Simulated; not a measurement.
# Fe2Ge2Er, PBE: a self-consistent calculation at fixed positions

Program: an electronic-structure code (development build), plane waves with its own PAW datasets. The cell is disordered. It was generated, and needn't be a real material.

## Input

Lengths are in Å, energies in eV and positions fractional. Keys for the starting density, mixing and convergence are left out.

```yaml
crystal:
  lattice:
    - [4.378937, 1.030089, 1.072715]
    - [-0.723032, 4.384908, 0.175941]
    - [-0.65374, -0.080044, 4.083489]
  atoms:
    - { symbol: Fe, position: [0.04628, 0.957844, 0.730405] }
    - { symbol: Fe, position: [0.650175, 0.757586, 0.241767] }
    - { symbol: Ge, position: [0.794764, 0.504774, 0.743746] }
    - { symbol: Ge, position: [0.534642, 0.076238, 0.757578] }
    - { symbol: Er, position: [0.182242, 0.384886, 0.217727] }
kpoints:
  mp_grid: { grid: [4, 4, 5], shift: [0.5, 0.0, 0.0] }
magnetization:
  spin_polarized: false
scf:
  occupations: { method: fermi_dirac }
  lower_state_search: "off"
hamiltonian:
  pseudopotentials: { kind: paw }
  xc: pbe
basis:
  ecutwfc: 420
```

## Result

- Free energy: -29635.7640 eV per cell, -5927.1528 eV per atom (its zero depends on the PAW datasets)
- Energy extrapolated to zero smearing: -29635.4027 eV per cell
- Valence electrons: 82
- k-points at the start of the run: 40
- Spin: not polarised

Electrons near each atom are the smooth valence density's integral over a sphere (radii in Å: Fe 1.40, Ge 1.40, Er 1.40). The spheres may overlap, only waves up to 11 Å⁻¹ are summed, and the values aren't ionic charges.

| Atom | Electrons |
|---|---|
| Fe 1 | 15.79 |
| Fe 2 | 15.72 |
| Ge 3 | 13.44 |
| Ge 4 | 13.37 |
| Er 5 | 20.13 |

Long-wave Fourier components of the smooth valence density, as its integral over the cell times exp(-iG·r), in electrons:

| h k l | d, Å | Re | Im |
|---|---|---|---|
| 1 0 0 | 4.600 | 4.39 | 4.59 |
| 0 1 0 | 4.431 | -0.84 | 0.41 |
| 0 0 1 | 4.121 | 2.64 | 5.51 |
| 1 1 0 | 3.312 | -23.1 | -3.84 |
| 1 0 1 | 3.185 | -13.3 | 3.01 |
| 1 -1 0 | 3.083 | 11.4 | 3.15 |
| 0 1 1 | 3.080 | 0.50 | 18.4 |
| 1 0 -1 | 2.965 | 10.6 | -6.99 |
| 0 1 -1 | 2.959 | -5.94 | -21.8 |
| 1 1 1 | 2.692 | -1.84 | 23.3 |
| 1 -1 1 | 2.493 | 33.7 | -9.77 |
| 1 1 -1 | 2.484 | -6.70 | -19.2 |
| 1 -1 -1 | 2.445 | -33.6 | 16.8 |
| 2 0 0 | 2.300 | -2.36 | -22.2 |

This state isn't known to be the ground state.
